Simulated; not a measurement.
# Mn2Br6Cs2, r2SCAN: a self-consistent calculation at fixed positions

Program: an electronic-structure code (development build), plane waves with its own PAW datasets. The cell is strained, with displaced atoms. It was generated, and needn't be a real material.

## Input

Lengths are in Å, energies in eV and positions fractional. Keys for the starting density, mixing and convergence are left out.

```yaml
crystal:
  lattice:
    - [3.772544, 6.422108, 0.0373]
    - [-3.683637, 6.370777, 0.141563]
    - [-0.089221, 0.088369, 6.433179]
  atoms:
    - { symbol: Mn, position: [0.005151, 0.984205, 0.010947] }
    - { symbol: Mn, position: [0.002748, 0.994021, 0.518537] }
    - { symbol: Br, position: [0.147444, 0.154655, 0.246826] }
    - { symbol: Br, position: [0.852832, 0.301813, 0.755596] }
    - { symbol: Br, position: [0.701733, 0.165388, 0.242577] }
    - { symbol: Br, position: [0.858584, 0.852282, 0.742503] }
    - { symbol: Br, position: [0.165106, 0.699755, 0.258522] }
    - { symbol: Br, position: [0.303385, 0.847442, 0.759087] }
    - { symbol: Cs, position: [0.331484, 0.337201, 0.741067] }
    - { symbol: Cs, position: [0.665759, 0.668372, 0.249828] }
kpoints:
  mp_grid: { grid: [3, 3, 3], shift: [0.5, 0.0, 0.5] }
magnetization:
  spin_polarized: false
scf:
  occupations: { method: fermi_dirac, width: 0.0107 }
  lower_state_search: "off"
hamiltonian:
  pseudopotentials: { kind: paw }
  xc: r2scan
basis:
  ecutwfc: 500
```

## Result

- Free energy: -35946.2943 eV per cell, -3594.6294 eV per atom (its zero depends on the PAW datasets)
- Energy extrapolated to zero smearing: -35946.2914 eV per cell
- Valence electrons: 90
- k-points at the start of the run: 14
- Spin: not polarised

Electrons near each atom are the smooth valence density's integral over a sphere (radii in Å: Mn 1.40, Br 1.40, Cs 1.40). The spheres may overlap, only waves up to 11 Å⁻¹ are summed, and the values aren't ionic charges.

| Atom | Electrons |
|---|---|
| Mn 1 | 14.46 |
| Mn 2 | 14.48 |
| Br 3 | 6.16 |
| Br 4 | 6.16 |
| Br 5 | 6.16 |
| Br 6 | 6.25 |
| Br 7 | 6.21 |
| Br 8 | 6.18 |
| Cs 9 | 6.67 |
| Cs 10 | 6.67 |

Long-wave Fourier components of the smooth valence density, as the integral over the cell of the density times exp(-iG·r), in electrons:

| h k l | d, Å | Re | Im |
|---|---|---|---|
| 1 0 0 | 6.480 | 30.5 | -1.19 |
| 0 0 1 | 6.429 | 0.03 | 0.61 |
| 0 1 0 | 6.399 | 29.7 | 1.55 |
| 1 1 0 | 6.394 | 31.6 | 0.51 |
| 0 1 1 | 4.625 | 2.84 | 1.26 |
| 1 1 1 | 4.599 | -2.94 | -0.17 |
| 1 0 -1 | 4.588 | -2.91 | -1.01 |
| 1 0 1 | 4.541 | 2.71 | 1.26 |
| 1 1 -1 | 4.472 | 3.71 | -0.58 |
| 0 1 -1 | 4.452 | -1.99 | -0.46 |
| 1 -1 0 | 3.727 | 24.0 | -1.73 |
| 2 1 0 | 3.724 | 24.6 | 0.52 |
| 1 2 0 | 3.678 | 24.1 | 2.61 |
| 1 -1 -1 | 3.264 | -0.65 | -1.43 |

This state isn't known to be the ground state. Spin polarisation was switched off, and a magnetic state may lie much lower.
